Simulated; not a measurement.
# Er4Re8, PBE: a self-consistent calculation at fixed positions

Program: an electronic-structure code (development build), plane waves with its own PAW datasets. The cell is a known structure type with other elements put in, at an estimated volume. It was generated, and needn't be a real material.

## Input

Lengths are in Å, energies in eV and positions fractional. Keys for the starting density, mixing and convergence are left out.

```yaml
crystal:
  lattice:
    - [5.633359, 0.0, 0.0]
    - [-2.816679, 4.878632, 0.0]
    - [0.0, 0.0, 9.201189]
  atoms:
    - { symbol: Er, position: [0.3333, 0.6667, 0.058] }
    - { symbol: Er, position: [0.6666, 0.3333, 0.558] }
    - { symbol: Er, position: [0.3333, 0.6667, 0.442] }
    - { symbol: Er, position: [0.6667, 0.3334, 0.942] }
    - { symbol: Re, position: [0.833, 0.666, 0.25] }
    - { symbol: Re, position: [0.167, 0.833, 0.75] }
    - { symbol: Re, position: [0.334, 0.167, 0.25] }
    - { symbol: Re, position: [0.167, 0.334, 0.75] }
    - { symbol: Re, position: [0.833, 0.167, 0.25] }
    - { symbol: Re, position: [0.666, 0.833, 0.75] }
    - { symbol: Re, position: [0.0, 0.0, 0.0] }
    - { symbol: Re, position: [0.0, 0.0, 0.5] }
kpoints:
  mp_grid: { grid: [4, 4, 2], shift: [0.0, 0.0, 0.5] }
magnetization:
  spin_polarized: false
scf:
  occupations: { method: fermi_dirac, width: 0.013 }
  lower_state_search: "off"
hamiltonian:
  pseudopotentials: { kind: paw }
  xc: pbe
basis:
  ecutwfc: 420
```

## Result

- Free energy: -135286.2686 eV per cell, -11273.8557 eV per atom (its zero depends on the PAW datasets)
- Energy extrapolated to zero smearing: -135286.2143 eV per cell
- Valence electrons: 208
- k-points at the start of the run: 10
- Spin: not polarised

Electrons near each atom are the smooth valence density's integral over a sphere (radii in Å: Er 1.40, Re 1.40). The spheres may overlap, only waves up to 11 Å⁻¹ are summed, and the values aren't ionic charges.

| Atom | Electrons |
|---|---|
| Er 1 | 19.97 |
| Er 2 | 19.97 |
| Er 3 | 19.97 |
| Er 4 | 19.97 |
| Re 5 | 13.47 |
| Re 6 | 13.47 |
| Re 7 | 13.47 |
| Re 8 | 13.47 |
| Re 9 | 13.47 |
| Re 10 | 13.47 |
| Re 11 | 13.47 |
| Re 12 | 13.47 |

Long-wave Fourier components of the smooth valence density, as its integral over the cell times exp(-iG·r), in electrons:

| h k l | d, Å | Re | Im |
|---|---|---|---|
| 0 1 0 | 4.879 | -1.58 | 0.01 |
| 1 0 0 | 4.879 | -1.58 | -0.01 |
| 1 -1 0 | 4.879 | -1.59 | -0.01 |
| 0 0 2 | 4.601 | 7.92 | 0.00 |
| 0 1 1 | 4.310 | 2.45 | 0.00 |
| 0 1 -1 | 4.310 | -2.47 | 0.01 |
| 1 0 1 | 4.310 | -2.45 | 0.00 |
| 1 0 -1 | 4.310 | 2.47 | 0.01 |
| 1 -1 1 | 4.310 | 2.46 | 0.01 |
| 1 -1 -1 | 4.310 | -2.46 | -0.01 |
| 1 0 2 | 3.347 | -13.8 | 0.00 |
| 1 0 -2 | 3.347 | -13.8 | -0.01 |
| 0 1 2 | 3.347 | -13.8 | 0.00 |
| 0 1 -2 | 3.347 | -13.8 | 0.01 |

This state isn't known to be the ground state.
